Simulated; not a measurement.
# Ge4Ba2Al4, r2SCAN: a self-consistent calculation at fixed positions

Program: an electronic-structure code (development build), plane waves with its own PAW datasets. The cell is disordered. It was generated, and needn't be a real material.

## Input

Lengths are in Å, energies in eV and positions fractional. Keys for the starting density, mixing and convergence are left out.

```yaml
crystal:
  lattice:
    - [6.108496, 0.468641, -1.110983]
    - [0.732539, 6.664208, 0.066106]
    - [0.426094, 0.92202, 6.018661]
  atoms:
    - { symbol: Ge, position: [0.104489, 0.754268, 0.281359] }
    - { symbol: Ge, position: [0.877645, 0.500633, 0.471813] }
    - { symbol: Ge, position: [0.120316, 0.661117, 0.721497] }
    - { symbol: Ge, position: [0.535185, 0.900307, 0.582831] }
    - { symbol: Ba, position: [0.911839, 0.087214, 0.829987] }
    - { symbol: Ba, position: [0.525496, 0.445465, 0.09096] }
    - { symbol: Al, position: [0.477057, 0.527052, 0.568638] }
    - { symbol: Al, position: [0.250886, 0.249608, 0.473121] }
    - { symbol: Al, position: [0.405931, 0.940046, 0.11824] }
    - { symbol: Al, position: [0.026801, 0.444184, 0.08555] }
kpoints:
  mp_grid: { grid: [3, 3, 3], shift: [0.0, 0.5, 0.0] }
magnetization:
  spin_polarized: false
scf:
  occupations: { method: fermi_dirac }
  lower_state_search: "off"
hamiltonian:
  pseudopotentials: { kind: paw }
  xc: r2scan
basis:
  ecutwfc: 500
```

## Result

- Free energy: -31299.8167 eV per cell, -3129.9817 eV per atom (its zero depends on the PAW datasets)
- Energy extrapolated to zero smearing: -31299.7156 eV per cell
- Valence electrons: 88
- k-points at the start of the run: 14
- Spin: not polarised

Electrons near each atom are the smooth valence density's integral over a sphere (radii in Å: Ge 1.40, Ba 1.40, Al 1.40). The spheres may overlap, only waves up to 11 Å⁻¹ are summed, and the values aren't ionic charges.

| Atom | Electrons |
|---|---|
| Ge 1 | 12.97 |
| Ge 2 | 13.08 |
| Ge 3 | 13.02 |
| Ge 4 | 12.78 |
| Ba 5 | 7.47 |
| Ba 6 | 7.51 |
| Al 7 | 2.23 |
| Al 8 | 2.06 |
| Al 9 | 1.81 |
| Al 10 | 2.14 |

Long-wave Fourier components of the smooth valence density, as the integral over the cell of the density times exp(-iG·r), in electrons:

| h k l | d, Å | Re | Im |
|---|---|---|---|
| 0 1 0 | 6.476 | -11.7 | 22.8 |
| 1 0 0 | 6.072 | 13.2 | -3.61 |
| 0 0 1 | 5.966 | -18.9 | 4.64 |
| 1 1 0 | 4.952 | 0.43 | 7.53 |
| 0 1 1 | 4.870 | 2.84 | -4.84 |
| 1 0 -1 | 4.563 | -0.38 | -3.53 |
| 1 -1 0 | 4.044 | -25.6 | -8.38 |
| 0 1 -1 | 4.026 | 3.45 | -17.7 |
| 1 0 1 | 4.003 | -3.97 | -5.79 |
| 1 1 1 | 3.884 | 18.4 | 2.58 |
| 1 1 -1 | 3.741 | 21.3 | 12.6 |
| 1 -1 -1 | 3.720 | 34.4 | 8.07 |
| 0 2 0 | 3.238 | 4.61 | 0.92 |
| 1 2 0 | 3.129 | -15.0 | -1.79 |

This state isn't known to be the ground state.
